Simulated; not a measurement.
# Pr, PBE: a self-consistent calculation at fixed positions

Program: an electronic-structure code (development build), plane waves with its own PAW datasets. The cell is a known structure type with other elements put in, at an estimated volume. It was generated, and needn't be a real material.

## Input

Lengths are in Å, energies in eV and positions fractional. Keys for the starting density, mixing and convergence are left out.

```yaml
crystal:
  lattice:
    - [0.0, 2.573304, 2.573304]
    - [2.573304, 0.0, 2.573304]
    - [2.573304, 2.573304, 0.0]
  atoms:
    - { symbol: Pr, position: [0.0, 0.0, 0.0] }
kpoints:
  mp_grid: { grid: [6, 6, 6], shift: [0.0, 0.0, 0.0] }
magnetization:
  spin_polarized: false
scf:
  occupations: { method: fermi_dirac }
  lower_state_search: "off"
hamiltonian:
  pseudopotentials: { kind: paw }
  xc: pbe
basis:
  ecutwfc: 420
```

## Result

- Free energy: -6934.0288 eV per cell, -6934.0288 eV per atom (its zero depends on the PAW datasets)
- Energy extrapolated to zero smearing: -6933.8513 eV per cell
- Valence electrons: 13
- k-points at the start of the run: 16
- Spin: not polarised

Electrons near each atom are the smooth valence density's integral over a sphere (radii in Å: Pr 1.40). The spheres may overlap, only waves up to 11 Å⁻¹ are summed, and the values aren't ionic charges.

| Atom | Electrons |
|---|---|
| Pr 1 | 10.46 |

Long-wave Fourier components of the smooth valence density, as its integral over the cell times exp(-iG·r), in electrons:

| h k l | d, Å | Re | Im |
|---|---|---|---|
| 0 0 1 | 2.971 | 5.46 | 0.00 |
| 0 1 0 | 2.971 | 5.46 | 0.00 |
| 1 0 0 | 2.971 | 5.46 | 0.00 |
| 1 1 1 | 2.971 | 5.46 | 0.00 |
| 0 1 1 | 2.573 | 4.35 | 0.00 |
| 1 0 1 | 2.573 | 4.35 | 0.00 |
| 1 1 0 | 2.573 | 4.35 | 0.00 |
| 1 2 1 | 1.820 | 1.79 | 0.00 |
| 2 1 1 | 1.820 | 1.79 | 0.00 |
| 0 1 -1 | 1.820 | 1.79 | 0.00 |
| 1 0 -1 | 1.820 | 1.79 | 0.00 |
| 1 1 2 | 1.820 | 1.79 | 0.00 |
| 1 -1 0 | 1.820 | 1.79 | 0.00 |
| 0 1 2 | 1.552 | 0.72 | 0.00 |

This state isn't known to be the ground state.
